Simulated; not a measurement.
# Ti2O4, a composed functional: a self-consistent calculation at fixed positions

Program: an electronic-structure code (development build), plane waves with its own PAW datasets. The cell is a known structure type with other elements put in, at an estimated volume. It was generated, and needn't be a real material.

## Input

Lengths are in Å, energies in eV and positions fractional. Keys for the starting density, mixing and convergence are left out.

```yaml
crystal:
  lattice:
    - [4.612935, 0.0, 0.0]
    - [0.0, 4.612935, 0.0]
    - [0.0, 0.0, 3.185088]
  atoms:
    - { symbol: Ti, position: [0.0, 0.0, 0.0], spin: 1.0 }
    - { symbol: Ti, position: [0.5, 0.5, 0.5], spin: 1.0 }
    - { symbol: O, position: [0.3053, 0.3053, 0.0] }
    - { symbol: O, position: [0.1947, 0.8053, 0.5] }
    - { symbol: O, position: [0.6947, 0.6947, 0.0] }
    - { symbol: O, position: [0.8053, 0.1947, 0.5] }
kpoints:
  mp_grid: { grid: [2, 2, 3], shift: [0, 0, 0] }
magnetization:
  spin_polarized: true
scf:
  occupations: { method: gaussian, width: 0.0934 }
hamiltonian:
  pseudopotentials: { kind: paw }
  xc:
    exchange: pbe
    correlation: pbe
    exx: { coeff: 0.143, omega: 0.186 }
basis:
  ecutwfc: 420
```

## Result

The hybrid ran on the mesh above. Its free energy and density were then corrected to a 4×4×6 mesh, by adding the change that a PBE run showed between the two meshes.

- Free energy: -7275.8160 eV per cell, -1212.6360 eV per atom (its zero depends on the PAW datasets)
- Valence electrons: 48
- k-points at the start of the run: 6
- Spin: collinear, with every site's spin moment under 0.01 μB

Electrons near each atom are the smooth valence density's integral over a sphere (radii in Å: Ti 1.40, O 0.95). The spheres may overlap, only waves up to 11 Å⁻¹ are summed, and the values aren't ionic charges.

| Atom | Electrons |
|---|---|
| Ti 1 | 11.35 |
| Ti 2 | 11.35 |
| O 3 | 5.72 |
| O 4 | 5.72 |
| O 5 | 5.72 |
| O 6 | 5.72 |

Long-wave Fourier components of the smooth valence density, as its integral over the cell times exp(-iG·r), in electrons:

| h k l | d, Å | Re | Im |
|---|---|---|---|
| 1 1 0 | 3.262 | 17.1 | 0.00 |
| 1 -1 0 | 3.262 | 17.1 | 0.00 |
| 0 1 1 | 2.621 | 7.04 | 0.00 |
| 0 1 -1 | 2.621 | 7.04 | 0.00 |
| 1 0 1 | 2.621 | 7.04 | 0.00 |
| 1 0 -1 | 2.621 | 7.04 | 0.00 |
| 0 2 0 | 2.307 | 0.17 | 0.00 |
| 2 0 0 | 2.307 | 0.17 | 0.00 |
| 1 1 1 | 2.279 | -12.7 | 0.00 |
| 1 1 -1 | 2.279 | -12.7 | 0.00 |
| 1 -1 1 | 2.279 | 12.7 | 0.00 |
| 1 -1 -1 | 2.279 | 12.7 | 0.00 |
| 1 2 0 | 2.063 | 7.58 | 0.00 |
| 1 -2 0 | 2.063 | -7.58 | 0.00 |

This state isn't known to be the ground state.
